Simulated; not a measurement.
# Cr2O4H2, a composed functional: a self-consistent calculation at fixed positions

Program: an electronic-structure code (development build), plane waves with its own PAW datasets. The cell matches entry 9015340 of the Crystallography Open Database, at 0.998 times its volume per atom.

## Input

Lengths are in Å, energies in eV and positions fractional. Keys for the starting density, mixing and convergence are left out.

```yaml
crystal:
  lattice:
    - [4.8595766, 0.0, 0.0]
    - [0.0, 4.29479312, 0.0]
    - [0.0, 0.0, 2.95504394]
  atoms:
    - { symbol: Cr, position: [0.0, 0.256, 0.0] }
    - { symbol: Cr, position: [0.5, 0.744, 0.5] }
    - { symbol: O, position: [0.364, 0.469, 0.0] }
    - { symbol: O, position: [0.864, 0.531, 0.5] }
    - { symbol: O, position: [0.667, 0.003, 0.0] }
    - { symbol: O, position: [0.167, 0.997, 0.5] }
    - { symbol: H, position: [0.5275, 0.211, 0.0] }
    - { symbol: H, position: [0.0275, 0.789, 0.5] }
kpoints:
  mp_grid: { grid: [4, 4, 6], shift: [0.0, 0.5, 0.5] }
magnetization:
  spin_polarized: false
scf:
  occupations: { method: fermi_dirac }
  lower_state_search: "off"
hamiltonian:
  pseudopotentials: { kind: paw }
  xc: { exchange: r2scan, correlation: pbe }
basis:
  ecutwfc: 500
```

## Result

- Free energy: -9071.5122 eV per cell, -1133.9390 eV per atom (its zero depends on the PAW datasets)
- Energy extrapolated to zero smearing: -9071.3727 eV per cell
- Valence electrons: 54
- k-points at the start of the run: 18
- Spin: not polarised

Electrons near each atom are the smooth valence density's integral over a sphere (radii in Å: Cr 1.40, O 0.95, H 0.66). The spheres may overlap, only waves up to 11 Å⁻¹ are summed, and the values aren't ionic charges.

| Atom | Electrons |
|---|---|
| Cr 1 | 14.02 |
| Cr 2 | 14.02 |
| O 3 | 5.79 |
| O 4 | 5.79 |
| O 5 | 5.88 |
| O 6 | 5.88 |
| H 7 | 0.84 |
| H 8 | 0.84 |

Long-wave Fourier components of the smooth valence density, as the integral over the cell of the density times exp(-iG·r), in electrons:

| h k l | d, Å | Re | Im |
|---|---|---|---|
| 0 1 0 | 4.295 | -0.36 | 0.00 |
| 1 1 0 | 3.218 | -1.03 | -17.0 |
| 1 -1 0 | 3.218 | 1.03 | 17.0 |
| 1 0 1 | 2.525 | 6.47 | 1.03 |
| 1 0 -1 | 2.525 | 6.47 | 1.03 |
| 0 1 1 | 2.434 | 0.00 | -18.3 |
| 0 1 -1 | 2.434 | 0.00 | -18.3 |
| 2 0 0 | 2.430 | 11.8 | 0.68 |
| 1 1 1 | 2.177 | 0.26 | 10.9 |
| 1 1 -1 | 2.177 | 0.26 | 10.9 |
| 1 -1 1 | 2.177 | 0.26 | 10.9 |
| 1 -1 -1 | 2.177 | 0.26 | 10.9 |
| 0 2 0 | 2.147 | -1.93 | 0.00 |
| 2 1 0 | 2.115 | -2.80 | -12.1 |

This state isn't known to be the ground state. Spin polarisation was switched off, and a magnetic state may lie much lower.
